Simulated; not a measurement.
# Ga3LaPd2, PBE: a self-consistent calculation at fixed positions

Program: an electronic-structure code (development build), plane waves with its own PAW datasets. The cell is strained, with displaced atoms. It was generated, and needn't be a real material.

## Input

Lengths are in Å, energies in eV and positions fractional. Keys for the starting density, mixing and convergence are left out.

```yaml
crystal:
  lattice:
    - [5.463435, 0.001559, 0.003213]
    - [-2.730367, 4.732553, 0.004256]
    - [0.002524, 0.005317, 4.299572]
  atoms:
    - { symbol: Ga, position: [0.543777, 0.029581, 0.476286] }
    - { symbol: Ga, position: [0.490083, 0.481359, 0.471685] }
    - { symbol: Ga, position: [0.022455, 0.582016, 0.552305] }
    - { symbol: La, position: [0.03546, 0.999525, 0.039546] }
    - { symbol: Pd, position: [0.300171, 0.666676, 0.992576] }
    - { symbol: Pd, position: [0.632563, 0.269491, 0.982538] }
kpoints:
  mp_grid: { grid: [4, 4, 4], shift: [0.0, 0.0, 0.0] }
magnetization:
  spin_polarized: false
scf:
  occupations: { method: fermi_dirac }
  lower_state_search: "off"
hamiltonian:
  pseudopotentials: { kind: paw }
  xc: pbe
basis:
  ecutwfc: 420
```

## Result

- Free energy: -31548.2146 eV per cell, -5258.0358 eV per atom (its zero depends on the PAW datasets)
- Energy extrapolated to zero smearing: -31548.1426 eV per cell
- Valence electrons: 86
- k-points at the start of the run: 36
- Spin: not polarised

Electrons near each atom are the smooth valence density's integral over a sphere (radii in Å: Ga 1.40, La 1.40, Pd 1.40). The spheres may overlap, only waves up to 11 Å⁻¹ are summed, and the values aren't ionic charges.

| Atom | Electrons |
|---|---|
| Ga 1 | 12.33 |
| Ga 2 | 12.12 |
| Ga 3 | 12.31 |
| La 4 | 8.31 |
| Pd 5 | 17.43 |
| Pd 6 | 17.49 |

Long-wave Fourier components of the smooth valence density, as its integral over the cell times exp(-iG·r), in electrons:

| h k l | d, Å | Re | Im |
|---|---|---|---|
| 0 1 0 | 4.733 | -12.0 | 0.25 |
| 1 0 0 | 4.733 | -18.5 | -3.98 |
| 1 -1 0 | 4.731 | -23.2 | -5.47 |
| 0 0 1 | 4.300 | 3.94 | 0.63 |
| 0 1 1 | 3.187 | 3.36 | -6.98 |
| 1 0 1 | 3.186 | 1.59 | -0.43 |
| 1 -1 -1 | 3.182 | -5.13 | 7.25 |
| 1 -1 1 | 3.181 | -2.19 | -3.56 |
| 1 0 -1 | 3.179 | 1.54 | -8.15 |
| 0 1 -1 | 3.179 | 5.57 | 0.81 |
| 1 1 0 | 2.733 | 16.4 | 18.4 |
| 1 -2 0 | 2.732 | 11.0 | 2.81 |
| 2 -1 0 | 2.732 | 14.5 | -1.89 |
| 0 2 0 | 2.367 | 7.69 | -13.5 |

This state isn't known to be the ground state.
